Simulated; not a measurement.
# KCaF3, PBE: a self-consistent calculation at fixed positions

Program: an electronic-structure code (development build), plane waves with its own PAW datasets. The cell is a known structure type with other elements put in, then strained and with its atoms displaced. It was generated, and needn't be a real material.

## Input

Lengths are in Å, energies in eV and positions fractional. Keys for the starting density, mixing and convergence are left out.

```yaml
crystal:
  lattice:
    - [4.746532, 0.047181, 0.062353]
    - [0.047181, 4.654662, 0.066339]
    - [0.062353, 0.066339, 4.693873]
  atoms:
    - { symbol: K, position: [0.958863, 0.932112, 0.008915] }
    - { symbol: Ca, position: [0.437407, 0.527295, 0.495127] }
    - { symbol: F, position: [0.012773, 0.444943, 0.481749] }
    - { symbol: F, position: [0.516721, 0.070484, 0.465345] }
    - { symbol: F, position: [0.532054, 0.444843, 0.988954] }
kpoints:
  mp_grid: { grid: [4, 4, 4], shift: [0.0, 0.5, 0.5] }
magnetization:
  spin_polarized: false
scf:
  occupations: { method: fermi_dirac }
  lower_state_search: "off"
hamiltonian:
  pseudopotentials: { kind: paw }
  xc: pbe
basis:
  ecutwfc: 420
```

## Result

- Free energy: -5787.5212 eV per cell, -1157.5042 eV per atom (its zero depends on the PAW datasets)
- Energy extrapolated to zero smearing: -5787.5212 eV per cell
- Valence electrons: 40
- k-points at the start of the run: 32
- Spin: not polarised

Electrons near each atom are the smooth valence density's integral over a sphere (radii in Å: K 1.40, Ca 1.40, F 0.96). The spheres may overlap, only waves up to 11 Å⁻¹ are summed, and the values aren't ionic charges.

| Atom | Electrons |
|---|---|
| K 1 | 7.77 |
| Ca 2 | 8.59 |
| F 3 | 6.70 |
| F 4 | 6.69 |
| F 5 | 6.67 |

Long-wave Fourier components of the smooth valence density, as its integral over the cell times exp(-iG·r), in electrons:

| h k l | d, Å | Re | Im |
|---|---|---|---|
| 1 0 0 | 4.745 | -6.77 | 0.39 |
| 0 0 1 | 4.691 | -7.04 | -2.32 |
| 0 1 0 | 4.653 | -7.57 | -3.28 |
| 1 0 1 | 3.380 | 5.16 | 4.90 |
| 1 1 0 | 3.355 | 5.34 | 7.24 |
| 0 1 1 | 3.351 | 5.35 | 2.69 |
| 1 0 -1 | 3.293 | 5.05 | 4.71 |
| 1 -1 0 | 3.290 | 4.65 | -0.22 |
| 0 1 -1 | 3.258 | 6.14 | 4.62 |
| 1 1 1 | 2.780 | 13.8 | 2.82 |
| 1 -1 -1 | 2.696 | 14.0 | -8.25 |
| 1 -1 1 | 2.691 | 14.2 | -5.18 |
| 1 1 -1 | 2.680 | 12.3 | -0.36 |
| 2 0 0 | 2.372 | 20.2 | 1.54 |

This state isn't known to be the ground state.
